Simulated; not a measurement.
# Co6B2, r2SCAN: a self-consistent calculation at fixed positions

Program: an electronic-structure code (development build), plane waves with its own PAW datasets. The cell is a known structure type with other elements put in, then strained and with its atoms displaced. It was generated, and needn't be a real material.

## Input

Lengths are in Å, energies in eV and positions fractional. Keys for the starting density, mixing and convergence are left out.

```yaml
crystal:
  lattice:
    - [4.304651, -0.005384, -0.006222]
    - [-0.005384, 4.26583, 0.009842]
    - [-0.006222, 0.009842, 4.309088]
  atoms:
    - { symbol: Co, position: [0.260504, 0.000941, 0.47895] }
    - { symbol: Co, position: [0.507045, 0.747463, 0.019811] }
    - { symbol: Co, position: [0.793818, 0.957208, 0.39567] }
    - { symbol: Co, position: [0.49157, 0.219305, 0.062377] }
    - { symbol: Co, position: [0.964177, 0.476693, 0.688777] }
    - { symbol: Co, position: [0.974607, 0.544608, 0.212921] }
    - { symbol: B, position: [0.00445, 0.011588, 0.993428] }
    - { symbol: B, position: [0.518198, 0.538674, 0.523641] }
kpoints:
  mp_grid: { grid: [4, 4, 4], shift: [0.5, 0.0, 0.0] }
magnetization:
  spin_polarized: false
scf:
  occupations: { method: gaussian, width: 0.0206 }
  lower_state_search: "off"
hamiltonian:
  pseudopotentials: { kind: paw }
  xc: r2scan
basis:
  ecutwfc: 500
```

## Result

- Free energy: -31095.7798 eV per cell, -3886.9725 eV per atom (its zero depends on the PAW datasets)
- Energy extrapolated to zero smearing: -31095.7784 eV per cell
- Valence electrons: 108
- k-points at the start of the run: 32
- Spin: not polarised

Electrons near each atom are the smooth valence density's integral over a sphere (radii in Å: Co 1.39, B 1.15). The spheres may overlap, only waves up to 11 Å⁻¹ are summed, and the values aren't ionic charges.

| Atom | Electrons |
|---|---|
| Co 1 | 17.32 |
| Co 2 | 17.50 |
| Co 3 | 17.94 |
| Co 4 | 17.42 |
| Co 5 | 17.25 |
| Co 6 | 17.60 |
| B 7 | 2.76 |
| B 8 | 2.67 |

Long-wave Fourier components of the smooth valence density, as the integral over the cell of the density times exp(-iG·r), in electrons:

| h k l | d, Å | Re | Im |
|---|---|---|---|
| 0 0 1 | 4.309 | -0.16 | -18.5 |
| 1 0 0 | 4.305 | 2.50 | 5.12 |
| 0 1 0 | 4.266 | 2.80 | 6.29 |
| 1 0 -1 | 3.050 | -30.3 | -1.54 |
| 1 0 1 | 3.041 | -20.4 | 5.58 |
| 0 1 1 | 3.038 | -11.7 | -10.5 |
| 1 -1 0 | 3.034 | -16.7 | -7.93 |
| 1 1 0 | 3.026 | -26.1 | -4.08 |
| 0 1 -1 | 3.025 | -19.6 | 9.58 |
| 1 -1 -1 | 2.487 | -0.49 | 6.91 |
| 1 1 1 | 2.478 | 12.7 | 5.75 |
| 1 1 -1 | 2.475 | -14.1 | 0.79 |
| 1 -1 1 | 2.474 | -5.21 | 0.23 |
| 0 0 2 | 2.155 | 14.1 | -9.03 |

This state isn't known to be the ground state. Spin polarisation was switched off, and a magnetic state may lie much lower.
